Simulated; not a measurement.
# Hg2Pt2W3, r2SCAN: a self-consistent calculation at fixed positions

Program: an electronic-structure code (development build), plane waves with its own PAW datasets. The cell is a stack of two films. It was generated, and needn't be a real material.

## Input

Lengths are in Å, energies in eV and positions fractional. Keys for the starting density, mixing and convergence are left out.

```yaml
crystal:
  lattice:
    - [2.972238, -0.000907, 0.005171]
    - [-0.481334, 2.817961, -0.011204]
    - [0.027287, -0.056266, 15.522005]
  atoms:
    - { symbol: Hg, position: [0.170728, 0.581447, 0.05666] }
    - { symbol: Hg, position: [0.160554, 0.610898, 0.339802] }
    - { symbol: Pt, position: [0.631001, 0.110487, 0.209324] }
    - { symbol: Pt, position: [0.65465, 0.10038, 0.469795] }
    - { symbol: W, position: [0.603478, 0.451919, 0.634885], spin: 1.0 }
    - { symbol: W, position: [0.053631, 0.89063, 0.768062], spin: 1.0 }
    - { symbol: W, position: [0.561956, 0.326308, 0.90027], spin: 1.0 }
kpoints:
  mp_grid: { grid: [6, 6, 2], shift: [0.5, 0.0, 0.0] }
magnetization:
  spin_polarized: true
scf:
  occupations: { method: fermi_dirac }
hamiltonian:
  pseudopotentials: { kind: paw }
  xc: r2scan
basis:
  ecutwfc: 500
```

## Result

- Free energy: -83917.7560 eV per cell, -11988.2509 eV per atom (its zero depends on the PAW datasets)
- Energy extrapolated to zero smearing: -83917.6850 eV per cell
- Valence electrons: 118
- k-points at the start of the run: 36
- Spin: collinear, with every site's spin moment under 0.01 μB

Electrons near each atom are the smooth valence density's integral over a sphere (radii in Å: Hg 1.40, Pt 1.40, W 1.40). The spheres may overlap, only waves up to 11 Å⁻¹ are summed, and the values aren't ionic charges.

| Atom | Electrons |
|---|---|
| Hg 1 | 18.67 |
| Hg 2 | 18.78 |
| Pt 3 | 16.89 |
| Pt 4 | 16.91 |
| W 5 | 12.26 |
| W 6 | 12.45 |
| W 7 | 12.31 |

Long-wave Fourier components of the smooth valence density, as its integral over the cell times exp(-iG·r), in electrons:

| h k l | d, Å | Re | Im |
|---|---|---|---|
| 0 0 1 | 15.522 | -1.41 | -12.1 |
| 0 0 2 | 7.761 | -2.89 | 4.95 |
| 0 0 3 | 5.174 | 3.65 | -7.73 |
| 0 0 4 | 3.880 | 1.13 | -2.09 |
| 0 0 5 | 3.104 | -2.67 | -13.2 |
| 1 0 0 | 2.930 | -6.27 | 0.05 |
| 1 0 1 | 2.880 | -0.56 | -12.7 |
| 1 0 -1 | 2.878 | 10.8 | -11.1 |
| 0 1 0 | 2.818 | -7.59 | -2.86 |
| 0 1 -1 | 2.776 | -10.2 | 1.93 |
| 0 1 1 | 2.769 | -6.80 | 3.23 |
| 1 0 2 | 2.743 | -0.13 | 4.05 |
| 1 0 -2 | 2.739 | -9.73 | -3.91 |
| 0 1 -2 | 2.655 | -6.50 | -6.24 |

This state isn't known to be the ground state.
